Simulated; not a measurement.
# F4Cu4O4H4, a composed functional: a self-consistent calculation at fixed positions

Program: an electronic-structure code (development build), plane waves with its own PAW datasets. The cell matches entry 8103809 of the Crystallography Open Database, at 1.022 times its volume per atom.

## Input

Lengths are in Å, energies in eV and positions fractional. Keys for the starting density, mixing and convergence are left out.

```yaml
crystal:
  lattice:
    - [5.33920032, 0.0, 0.0]
    - [0.0, 6.42194704, 0.0]
    - [-1.98863809, 0.0, 4.70777265]
  atoms:
    - { symbol: F, position: [0.3721, 0.38357, 0.7381] }
    - { symbol: F, position: [0.1279, 0.88357, 0.2619] }
    - { symbol: F, position: [0.6279, 0.61643, 0.2619] }
    - { symbol: F, position: [0.8721, 0.11643, 0.7381] }
    - { symbol: Cu, position: [0.25725, 0.1225, 0.99112] }
    - { symbol: Cu, position: [0.24275, 0.6225, 0.00888] }
    - { symbol: Cu, position: [0.74275, 0.8775, 0.00888] }
    - { symbol: Cu, position: [0.75725, 0.3775, 0.99112] }
    - { symbol: O, position: [0.1611, 0.36452, 0.1783] }
    - { symbol: O, position: [0.3389, 0.86452, 0.8217] }
    - { symbol: O, position: [0.8389, 0.63548, 0.8217] }
    - { symbol: O, position: [0.6611, 0.13548, 0.1783] }
    - { symbol: H, position: [0.198, 0.369, 0.337] }
    - { symbol: H, position: [0.302, 0.869, 0.663] }
    - { symbol: H, position: [0.802, 0.631, 0.663] }
    - { symbol: H, position: [0.698, 0.131, 0.337] }
kpoints:
  mp_grid: { grid: [4, 3, 4], shift: [0.0, 0.0, 0.0] }
magnetization:
  spin_polarized: false
scf:
  occupations: { method: gaussian, width: 0.0127 }
  lower_state_search: "off"
hamiltonian:
  pseudopotentials: { kind: paw }
  xc: { exchange: { rpbe: 0.3, rpw86: 0.7 }, correlation: pbe }
basis:
  ecutwfc: 420
```

## Result

- Free energy: -32181.7315 eV per cell, -2011.3582 eV per atom (its zero depends on the PAW datasets)
- Energy extrapolated to zero smearing: -32181.7313 eV per cell
- Valence electrons: 132
- k-points at the start of the run: 20
- Spin: not polarised

Electrons near each atom are the smooth valence density's integral over a sphere (radii in Å: F 0.96, Cu 1.40, O 0.95, H 0.66). The spheres may overlap, only waves up to 11 Å⁻¹ are summed, and the values aren't ionic charges.

| Atom | Electrons |
|---|---|
| F 1 | 6.68 |
| F 2 | 6.68 |
| F 3 | 6.68 |
| F 4 | 6.68 |
| Cu 5 | 18.80 |
| Cu 6 | 18.80 |
| Cu 7 | 18.80 |
| Cu 8 | 18.80 |
| O 9 | 6.07 |
| O 10 | 6.07 |
| O 11 | 6.07 |
| O 12 | 6.07 |
| H 13 | 1.80 |
| H 14 | 1.80 |
| H 15 | 1.80 |
| H 16 | 1.80 |

Long-wave Fourier components of the smooth valence density, as its integral over the cell times exp(-iG·r), in electrons:

| h k l | d, Å | Re | Im |
|---|---|---|---|
| 0 0 1 | 4.708 | 72.5 | 0.00 |
| 1 1 0 | 3.905 | 2.92 | 0.00 |
| 1 -1 0 | 3.905 | 2.92 | 0.00 |
| 0 1 1 | 3.797 | 3.38 | 0.00 |
| 0 1 -1 | 3.797 | -3.38 | 0.00 |
| 1 1 -1 | 3.602 | -6.72 | 0.00 |
| 1 -1 -1 | 3.602 | -6.72 | 0.00 |
| 0 2 0 | 3.211 | 1.69 | 0.00 |
| 1 2 0 | 2.689 | -24.3 | 0.00 |
| 1 -2 0 | 2.689 | 24.3 | 0.00 |
| 0 2 1 | 2.653 | 0.69 | 0.00 |
| 0 2 -1 | 2.653 | 0.69 | 0.00 |
| 2 0 -1 | 2.642 | -21.6 | 0.00 |
| 1 1 1 | 2.632 | -4.38 | 0.00 |

This state isn't known to be the ground state.
